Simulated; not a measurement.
# Ba8Ni3Br4O8, a composed functional: a self-consistent calculation at fixed positions

Program: an electronic-structure code (development build), plane waves with its own PAW datasets. The cell is a crystal's, with a point defect. It was generated, and needn't be a real material.

## Input

Lengths are in Å, energies in eV and positions fractional. Keys for the starting density, mixing and convergence are left out.

```yaml
crystal:
  lattice:
    - [8.335359, 0.043863, -0.031092]
    - [-4.129693, 7.249816, 0.00639]
    - [-2.113117, 1.188884, 9.645753]
  atoms:
    - { symbol: Ba, position: [0.371808, 0.117076, 0.246953] }
    - { symbol: Ba, position: [0.38445, 0.593637, 0.263111] }
    - { symbol: Ba, position: [0.854736, 0.119889, 0.244686] }
    - { symbol: Ba, position: [0.867652, 0.647165, 0.249324] }
    - { symbol: Ba, position: [0.1052, 0.368131, 0.766339] }
    - { symbol: Ba, position: [0.150949, 0.872087, 0.746359] }
    - { symbol: Ba, position: [0.612585, 0.365869, 0.762273] }
    - { symbol: Ba, position: [0.60788, 0.866649, 0.744607] }
    - { symbol: Ni, position: [0.225942, 0.213505, 0.49291] }
    - { symbol: Ni, position: [0.269061, 0.744168, 0.513662] }
    - { symbol: Ni, position: [0.753866, 0.254134, 0.482649] }
    - { symbol: Br, position: [0.990293, 0.981627, 0.997842] }
    - { symbol: Br, position: [0.996568, 0.468918, 0.015073] }
    - { symbol: Br, position: [0.504804, 0.004988, 0.986416] }
    - { symbol: Br, position: [0.502019, 0.495192, 0.002878] }
    - { symbol: O, position: [0.223789, 0.27483, 0.305013] }
    - { symbol: O, position: [0.21528, 0.770977, 0.337368] }
    - { symbol: O, position: [0.729619, 0.26886, 0.317679] }
    - { symbol: O, position: [0.733388, 0.800025, 0.310017] }
    - { symbol: O, position: [0.2401, 0.205905, 0.675303] }
    - { symbol: O, position: [0.245657, 0.6607, 0.660103] }
    - { symbol: O, position: [0.774915, 0.228198, 0.685832] }
    - { symbol: O, position: [0.820991, 0.73942, 0.683803] }
kpoints:
  mp_grid: { grid: [3, 3, 2], shift: [0.5, 0.5, 0.0] }
magnetization:
  spin_polarized: false
scf:
  occupations: { method: fermi_dirac }
  lower_state_search: "off"
hamiltonian:
  pseudopotentials: { kind: paw }
  xc: { exchange: slater, correlation: lda }
basis:
  ecutwfc: 420
```

## Result

- Free energy: -78796.9026 eV per cell, -3425.9523 eV per atom (its zero depends on the PAW datasets)
- Energy extrapolated to zero smearing: -78796.5360 eV per cell
- Valence electrons: 210
- k-points at the start of the run: 10
- Spin: not polarised

Electrons near each atom are the smooth valence density's integral over a sphere (radii in Å: Ba 1.40, Ni 1.38, Br 1.40, O 0.95). The spheres may overlap, only waves up to 11 Å⁻¹ are summed, and the values aren't ionic charges.

| Atom | Electrons |
|---|---|
| Ba 1 | 7.42 |
| Ba 2 | 7.45 |
| Ba 3 | 7.54 |
| Ba 4 | 7.47 |
| Ba 5 | 7.52 |
| Ba 6 | 7.47 |
| Ba 7 | 7.38 |
| Ba 8 | 7.38 |
| Ni 9 | 18.07 |
| Ni 10 | 19.62 |
| Ni 11 | 18.49 |
| Br 12 | 6.09 |
| Br 13 | 6.10 |
| Br 14 | 6.12 |
| Br 15 | 6.09 |
| O 16 | 5.67 |
| O 17 | 5.66 |
| O 18 | 5.82 |
| O 19 | 5.61 |
| O 20 | 5.63 |
| O 21 | 6.01 |
| O 22 | 5.60 |
| O 23 | 5.48 |

Long-wave Fourier components of the smooth valence density, as its integral over the cell times exp(-iG·r), in electrons:

| h k l | d, Å | Re | Im |
|---|---|---|---|
| 0 0 1 | 9.639 | -45.7 | -1.69 |
| 0 1 0 | 7.217 | 3.34 | -18.3 |
| 1 0 0 | 7.201 | 3.44 | -16.1 |
| 1 -1 0 | 6.977 | -16.3 | 3.02 |
| 1 -1 -1 | 6.458 | 17.5 | 3.28 |
| 1 0 -1 | 6.173 | -7.21 | 17.5 |
| 0 1 1 | 6.149 | -6.56 | 11.8 |
| 0 1 -1 | 5.465 | 0.84 | 13.1 |
| 1 0 1 | 5.435 | 2.76 | 20.2 |
| 1 -1 1 | 5.088 | 17.5 | -5.79 |
| 0 0 2 | 4.820 | -10.3 | 2.65 |
| 1 -1 -2 | 4.520 | -17.9 | 1.34 |
| 1 0 -2 | 4.275 | 4.72 | -14.0 |
| 0 1 2 | 4.256 | 9.20 | -11.7 |

This state isn't known to be the ground state.
